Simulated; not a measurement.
# TlHgN3O6, PBE: a self-consistent calculation at fixed positions

Program: an electronic-structure code (development build), plane waves with its own PAW datasets. The cell is strained, with displaced atoms. It was generated, and needn't be a real material.

## Input

Lengths are in Å, energies in eV and positions fractional. Keys for the starting density, mixing and convergence are left out.

```yaml
crystal:
  lattice:
    - [5.326815, 0.002223, -0.093159]
    - [0.002223, 5.566181, 0.070374]
    - [-0.093159, 0.070374, 5.489706]
  atoms:
    - { symbol: Tl, position: [0.003599, 0.998858, 0.991534] }
    - { symbol: Hg, position: [0.507225, 0.510706, 0.502598] }
    - { symbol: "N", position: [0.98403, 0.492589, 0.507103] }
    - { symbol: "N", position: [0.498746, 0.020263, 0.505899] }
    - { symbol: "N", position: [0.50975, 0.504964, 0.003399] }
    - { symbol: O, position: [0.990955, 0.232019, 0.481018] }
    - { symbol: O, position: [0.008229, 0.780114, 0.502543] }
    - { symbol: O, position: [0.510363, 0.005586, 0.246644] }
    - { symbol: O, position: [0.514392, 0.011093, 0.738356] }
    - { symbol: O, position: [0.235409, 0.497432, 0.991689] }
    - { symbol: O, position: [0.757835, 0.482011, 0.002444] }
kpoints:
  mp_grid: { grid: [4, 3, 4], shift: [0.0, 0.5, 0.5] }
magnetization:
  spin_polarized: false
scf:
  occupations: { method: fermi_dirac }
  lower_state_search: "off"
hamiltonian:
  pseudopotentials: { kind: paw }
  xc: pbe
basis:
  ecutwfc: 420
```

## Result

- Free energy: -29789.3541 eV per cell, -2708.1231 eV per atom (its zero depends on the PAW datasets)
- Energy extrapolated to zero smearing: -29789.1470 eV per cell
- Valence electrons: 84
- k-points at the start of the run: 24
- Spin: not polarised

Electrons near each atom are the smooth valence density's integral over a sphere (radii in Å: Tl 1.40, Hg 1.40, N 1.02, O 0.95). The spheres may overlap, only waves up to 11 Å⁻¹ are summed, and the values aren't ionic charges.

| Atom | Electrons |
|---|---|
| Tl 1 | 11.08 |
| Hg 2 | 18.47 |
| N 3 | 4.66 |
| N 4 | 5.31 |
| N 5 | 5.13 |
| O 6 | 5.48 |
| O 7 | 5.37 |
| O 8 | 5.49 |
| O 9 | 5.76 |
| O 10 | 5.46 |
| O 11 | 5.65 |

Long-wave Fourier components of the smooth valence density, as its integral over the cell times exp(-iG·r), in electrons:

| h k l | d, Å | Re | Im |
|---|---|---|---|
| 0 1 0 | 5.565 | -9.40 | -0.65 |
| 0 0 1 | 5.486 | -11.4 | 0.66 |
| 1 0 0 | 5.324 | -9.90 | 2.00 |
| 0 1 1 | 3.958 | 7.98 | -0.82 |
| 1 0 -1 | 3.888 | 10.6 | -0.98 |
| 0 1 -1 | 3.858 | 8.80 | -0.66 |
| 1 1 0 | 3.850 | 11.8 | -1.09 |
| 1 -1 0 | 3.844 | 9.80 | -0.43 |
| 1 0 1 | 3.757 | 10.8 | -1.05 |
| 1 -1 -1 | 3.213 | 1.78 | 0.08 |
| 1 1 -1 | 3.162 | 3.19 | 0.91 |
| 1 1 1 | 3.141 | 0.92 | 1.26 |
| 1 -1 1 | 3.087 | 2.39 | 0.49 |
| 0 2 0 | 2.782 | 34.6 | -1.44 |

This state isn't known to be the ground state.
